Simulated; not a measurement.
# Cr2Cl4, r2SCAN: a self-consistent calculation at fixed positions

Program: an electronic-structure code (development build), plane waves with its own PAW datasets. The cell matches entry 2310476 of the Crystallography Open Database, at 1.024 times its volume per atom.

## Input

Lengths are in Å, energies in eV and positions fractional. Keys for the starting density, mixing and convergence are left out.

```yaml
crystal:
  lattice:
    - [6.67346909, 0.0, 0.0]
    - [0.0, 6.00420712, 0.0]
    - [0.0, 0.0, 3.50757777]
  atoms:
    - { symbol: Cr, position: [0.0, 0.0, 0.0] }
    - { symbol: Cr, position: [0.5, 0.5, 0.5] }
    - { symbol: Cl, position: [0.359, 0.27, 0.0] }
    - { symbol: Cl, position: [0.641, 0.73, 0.0] }
    - { symbol: Cl, position: [0.859, 0.23, 0.5] }
    - { symbol: Cl, position: [0.141, 0.77, 0.5] }
kpoints:
  mp_grid: { grid: [3, 3, 5], shift: [0.5, 0.5, 0.5] }
magnetization:
  spin_polarized: false
scf:
  occupations: { method: fermi_dirac }
  lower_state_search: "off"
hamiltonian:
  pseudopotentials: { kind: paw }
  xc: r2scan
basis:
  ecutwfc: 500
```

## Result

- Free energy: -11101.6963 eV per cell, -1850.2827 eV per atom (its zero depends on the PAW datasets)
- Energy extrapolated to zero smearing: -11101.4765 eV per cell
- Valence electrons: 56
- k-points at the start of the run: 12
- Spin: not polarised

Electrons near each atom are the smooth valence density's integral over a sphere (radii in Å: Cr 1.40, Cl 1.28). The spheres may overlap, only waves up to 11 Å⁻¹ are summed, and the values aren't ionic charges.

| Atom | Electrons |
|---|---|
| Cr 1 | 12.96 |
| Cr 2 | 12.96 |
| Cl 3 | 6.24 |
| Cl 4 | 6.24 |
| Cl 5 | 6.24 |
| Cl 6 | 6.24 |

Long-wave Fourier components of the smooth valence density, as its integral over the cell times exp(-iG·r), in electrons:

| h k l | d, Å | Re | Im |
|---|---|---|---|
| 1 1 0 | 4.463 | 24.1 | 0.00 |
| 1 -1 0 | 4.463 | 24.1 | 0.00 |
| 2 0 0 | 3.337 | 16.8 | 0.00 |
| 1 0 1 | 3.105 | 9.67 | 0.00 |
| 1 0 -1 | 3.105 | 9.67 | 0.00 |
| 0 1 1 | 3.029 | 16.8 | 0.00 |
| 0 1 -1 | 3.029 | 16.8 | 0.00 |
| 0 2 0 | 3.002 | 5.23 | 0.00 |
| 2 1 0 | 2.917 | 13.0 | 0.00 |
| 2 -1 0 | 2.917 | -13.0 | 0.00 |
| 1 1 1 | 2.758 | -9.32 | 0.00 |
| 1 1 -1 | 2.758 | -9.32 | 0.00 |
| 1 -1 1 | 2.758 | 9.32 | 0.00 |
| 1 -1 -1 | 2.758 | 9.32 | 0.00 |

This state isn't known to be the ground state.
